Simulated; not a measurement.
# EuS2Rb, PBE: a self-consistent calculation at fixed positions

Program: an electronic-structure code (development build), plane waves with its own PAW datasets. The cell is strained, with displaced atoms. It was generated, and needn't be a real material.

## Input

Lengths are in Å, energies in eV and positions fractional. Keys for the starting density, mixing and convergence are left out.

```yaml
crystal:
  lattice:
    - [2.133853, 3.611231, -0.024885]
    - [-1.977674, 3.521062, -0.074565]
    - [-1.937863, 1.037449, 7.747095]
  atoms:
    - { symbol: Eu, position: [0.506303, 0.997107, 0.504473] }
    - { symbol: S, position: [0.2209, 0.541, 0.690982] }
    - { symbol: S, position: [0.753303, 0.475151, 0.300579] }
    - { symbol: Rb, position: [0.016047, 0.995511, 0.996206] }
kpoints:
  mp_grid: { grid: [5, 5, 3], shift: [0.5, 0.0, 0.5] }
magnetization:
  spin_polarized: false
scf:
  occupations: { method: fermi_dirac }
  lower_state_search: "off"
hamiltonian:
  pseudopotentials: { kind: paw }
  xc: pbe
basis:
  ecutwfc: 420
```

## Result

- Free energy: -13838.2738 eV per cell, -3459.5684 eV per atom (its zero depends on the PAW datasets)
- Energy extrapolated to zero smearing: -13837.8628 eV per cell
- Valence electrons: 38
- k-points at the start of the run: 38
- Spin: not polarised

Electrons near each atom are the smooth valence density's integral over a sphere (radii in Å: Eu 1.40, S 1.32, Rb 1.40). The spheres may overlap, only waves up to 11 Å⁻¹ are summed, and the values aren't ionic charges.

| Atom | Electrons |
|---|---|
| Eu 1 | 14.70 |
| S 2 | 5.36 |
| S 3 | 5.32 |
| Rb 4 | 7.48 |

Long-wave Fourier components of the smooth valence density, as its integral over the cell times exp(-iG·r), in electrons:

| h k l | d, Å | Re | Im |
|---|---|---|---|
| 0 0 1 | 7.785 | -11.2 | 0.49 |
| 0 0 2 | 3.892 | 11.1 | -0.71 |
| 1 0 0 | 3.590 | -5.21 | -0.02 |
| 1 1 0 | 3.537 | -5.14 | -0.10 |
| 1 0 -1 | 3.458 | 9.15 | -1.10 |
| 0 1 1 | 3.436 | -4.84 | 0.33 |
| 1 1 1 | 3.381 | 9.08 | -1.12 |
| 0 1 0 | 3.378 | 9.04 | 0.65 |
| 1 0 1 | 3.092 | 19.3 | -0.44 |
| 1 1 -1 | 3.080 | 19.2 | -0.33 |
| 0 1 2 | 2.952 | 18.1 | -0.04 |
| 1 0 -2 | 2.855 | -2.60 | -0.64 |
| 0 1 -1 | 2.845 | -2.73 | -0.60 |
| 1 1 2 | 2.795 | -2.61 | 0.82 |

This state isn't known to be the ground state.
